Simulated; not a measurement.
# LiBa2OsO6, a composed functional: a self-consistent calculation at fixed positions

Program: an electronic-structure code (development build), plane waves with its own PAW datasets. The cell is strained, with displaced atoms. It was generated, and needn't be a real material.

## Input

Lengths are in Å, energies in eV and positions fractional. Keys for the starting density, mixing and convergence are left out.

```yaml
crystal:
  lattice:
    - [-0.063581, 3.986321, 3.915022]
    - [4.132888, -0.092761, 3.944202]
    - [4.069088, 3.951701, -0.028961]
  atoms:
    - { symbol: Li, position: [0.517933, 0.499683, 0.502458] }
    - { symbol: Ba, position: [0.269312, 0.25467, 0.252287] }
    - { symbol: Ba, position: [0.735563, 0.74129, 0.754932] }
    - { symbol: Os, position: [0.017291, 0.001382, 0.005777] }
    - { symbol: O, position: [0.767735, 0.207682, 0.226437] }
    - { symbol: O, position: [0.202016, 0.769416, 0.250605] }
    - { symbol: O, position: [0.220235, 0.767454, 0.788307] }
    - { symbol: O, position: [0.758287, 0.241021, 0.7823] }
    - { symbol: O, position: [0.251063, 0.227974, 0.759864] }
    - { symbol: O, position: [0.760426, 0.761892, 0.230727] }
kpoints:
  mp_grid: { grid: [2, 2, 2], shift: [0, 0, 0] }
magnetization:
  spin_polarized: false
scf:
  occupations: { method: fermi_dirac, width: 0.0429 }
hamiltonian:
  pseudopotentials: { kind: paw }
  xc:
    exchange: pbe
    correlation: pbe
    exx: { coeff: 0.197, omega: 0.205 }
basis:
  ecutwfc: 420
```

## Result

The hybrid ran on the mesh above. Its free energy and density were then corrected to a 4×4×4 mesh, by adding the change that a PBE run showed between the two meshes.

- Free energy: -26904.3197 eV per cell, -2690.4320 eV per atom (its zero depends on the PAW datasets)
- Valence electrons: 75
- k-points at the start of the run: 8
- Spin: not polarised

Electrons near each atom are the smooth valence density's integral over a sphere (radii in Å: Li 1.40, Ba 1.40, Os 1.40, O 0.95). The spheres may overlap, only waves up to 11 Å⁻¹ are summed, and the values aren't ionic charges.

| Atom | Electrons |
|---|---|
| Li 1 | 3.09 |
| Ba 2 | 7.40 |
| Ba 3 | 7.40 |
| Os 4 | 16.72 |
| O 5 | 5.83 |
| O 6 | 5.85 |
| O 7 | 5.75 |
| O 8 | 5.73 |
| O 9 | 5.77 |
| O 10 | 5.72 |

Long-wave Fourier components of the smooth valence density, as its integral over the cell times exp(-iG·r), in electrons:

| h k l | d, Å | Re | Im |
|---|---|---|---|
| 0 1 0 | 4.722 | 13.4 | 0.07 |
| 1 0 0 | 4.675 | 12.2 | -0.58 |
| 0 0 1 | 4.627 | 13.9 | -0.53 |
| 1 1 1 | 4.581 | 16.1 | -1.17 |
| 0 1 1 | 4.131 | 13.7 | -1.51 |
| 1 0 1 | 4.014 | 13.3 | -1.84 |
| 1 1 0 | 3.944 | 12.9 | 0.68 |
| 1 -1 0 | 2.925 | 8.77 | -2.86 |
| 1 0 -1 | 2.853 | 7.87 | 1.12 |
| 1 2 1 | 2.852 | 8.21 | -3.74 |
| 1 1 2 | 2.835 | 8.44 | -0.86 |
| 0 1 -1 | 2.834 | 7.68 | 0.94 |
| 2 1 1 | 2.793 | 7.27 | -2.69 |
| 0 2 1 | 2.499 | 3.06 | -0.84 |

This state isn't known to be the ground state.
